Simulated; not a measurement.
# RbIO3, PBE: a self-consistent calculation at fixed positions

Program: an electronic-structure code (development build), plane waves with its own PAW datasets. The cell is a known structure type with other elements put in, then strained and with its atoms displaced. It was generated, and needn't be a real material.

## Input

Lengths are in Å, energies in eV and positions fractional. Keys for the starting density, mixing and convergence are left out.

```yaml
crystal:
  lattice:
    - [4.604196, -0.047595, 0.081108]
    - [-0.047595, 4.482914, 0.003784]
    - [0.081108, 0.003784, 4.560228]
  atoms:
    - { symbol: Rb, position: [0.011101, 0.000339, 0.001171] }
    - { symbol: I, position: [0.501535, 0.508661, 0.494481] }
    - { symbol: O, position: [0.989855, 0.983123, 0.502772] }
    - { symbol: O, position: [0.482413, 0.990028, 0.985533] }
    - { symbol: O, position: [0.011403, 0.498794, 0.999421] }
kpoints:
  mp_grid: { grid: [4, 4, 4], shift: [0.0, 0.0, 0.5] }
magnetization:
  spin_polarized: false
scf:
  occupations: { method: fermi_dirac }
  lower_state_search: "off"
hamiltonian:
  pseudopotentials: { kind: paw }
  xc: pbe
basis:
  ecutwfc: 420
```

## Result

- Free energy: -12468.8077 eV per cell, -2493.7615 eV per atom (its zero depends on the PAW datasets)
- Energy extrapolated to zero smearing: -12468.6876 eV per cell
- Valence electrons: 44
- k-points at the start of the run: 32
- Spin: not polarised

Electrons near each atom are the smooth valence density's integral over a sphere (radii in Å: Rb 1.40, I 1.40, O 0.95). The spheres may overlap, only waves up to 11 Å⁻¹ are summed, and the values aren't ionic charges.

| Atom | Electrons |
|---|---|
| Rb 1 | 7.79 |
| I 2 | 14.63 |
| O 3 | 5.30 |
| O 4 | 5.31 |
| O 5 | 5.32 |

Long-wave Fourier components of the smooth valence density, as the integral over the cell of the density times exp(-iG·r), in electrons:

| h k l | d, Å | Re | Im |
|---|---|---|---|
| 1 0 0 | 4.601 | -1.61 | -0.92 |
| 0 0 1 | 4.558 | -1.58 | 0.10 |
| 0 1 0 | 4.482 | -1.63 | 1.53 |
| 1 0 1 | 3.297 | 10.7 | -1.53 |
| 1 -1 0 | 3.245 | 10.5 | 0.14 |
| 0 1 1 | 3.199 | 10.3 | -0.01 |
| 0 1 -1 | 3.192 | 10.3 | -1.61 |
| 1 0 -1 | 3.182 | 10.3 | -1.52 |
| 1 1 0 | 3.178 | 10.3 | -0.70 |
| 1 -1 1 | 2.673 | -17.4 | -0.98 |
| 1 1 1 | 2.639 | -17.2 | -1.39 |
| 1 -1 -1 | 2.615 | -17.2 | 0.32 |
| 1 1 -1 | 2.575 | -16.9 | -0.12 |
| 2 0 0 | 2.301 | 20.5 | 0.21 |

This state isn't known to be the ground state.
